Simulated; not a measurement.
# Ru2B4, r2SCANh: a self-consistent calculation at fixed positions

Program: an electronic-structure code (development build), plane waves with its own PAW datasets. The cell is a known structure type with other elements put in, at an estimated volume. It was generated, and needn't be a real material.

## Input

Lengths are in Å, energies in eV and positions fractional. Keys for the starting density, mixing and convergence are left out.

```yaml
crystal:
  lattice:
    - [4.714012, 0.0, 0.0]
    - [0.0, 2.890402, 0.0]
    - [0.0, 0.0, 4.122245]
  atoms:
    - { symbol: Ru, position: [0.25, 0.25, 0.1535] }
    - { symbol: Ru, position: [0.75, 0.75, 0.8465] }
    - { symbol: B, position: [0.058, 0.25, 0.632] }
    - { symbol: B, position: [0.442, 0.25, 0.632] }
    - { symbol: B, position: [0.558, 0.75, 0.368] }
    - { symbol: B, position: [0.942, 0.75, 0.368] }
kpoints:
  mp_grid: { grid: [3, 4, 3], shift: [0, 0, 0] }
magnetization:
  spin_polarized: false
scf:
  occupations: { method: fermi_dirac }
hamiltonian:
  pseudopotentials: { kind: paw }
  xc: r2scanh
basis:
  ecutwfc: 500
```

## Result

The hybrid ran on the mesh above. Its free energy and density were then corrected to a 4×6×5 mesh, by adding the change that an r2SCAN run showed between the two meshes.

- Free energy: -12408.1104 eV per cell, -2068.0184 eV per atom (its zero depends on the PAW datasets)
- Valence electrons: 44
- k-points at the start of the run: 12
- Spin: not polarised

Electrons near each atom are the smooth valence density's integral over a sphere (radii in Å: Ru 1.40, B 1.15). The spheres may overlap, only waves up to 11 Å⁻¹ are summed, and the values aren't ionic charges.

| Atom | Electrons |
|---|---|
| Ru 1 | 15.62 |
| Ru 2 | 15.62 |
| B 3 | 3.23 |
| B 4 | 3.23 |
| B 5 | 3.23 |
| B 6 | 3.23 |

Long-wave Fourier components of the smooth valence density, as its integral over the cell times exp(-iG·r), in electrons:

| h k l | d, Å | Re | Im |
|---|---|---|---|
| 0 0 1 | 4.122 | 8.41 | 0.00 |
| 1 0 1 | 3.103 | -14.8 | 0.00 |
| 1 0 -1 | 3.103 | 14.8 | 0.00 |
| 1 1 0 | 2.464 | -16.9 | 0.00 |
| 1 -1 0 | 2.464 | 16.9 | 0.00 |
| 0 1 1 | 2.367 | -9.72 | 0.00 |
| 0 1 -1 | 2.367 | 9.72 | 0.00 |
| 2 0 0 | 2.357 | -12.2 | 0.00 |
| 1 1 1 | 2.115 | -6.45 | 0.00 |
| 1 1 -1 | 2.115 | -6.45 | 0.00 |
| 1 -1 1 | 2.115 | 6.45 | 0.00 |
| 1 -1 -1 | 2.115 | 6.45 | 0.00 |
| 0 0 2 | 2.061 | -4.68 | 0.00 |
| 2 0 1 | 2.046 | -7.78 | 0.00 |

This state isn't known to be the ground state.
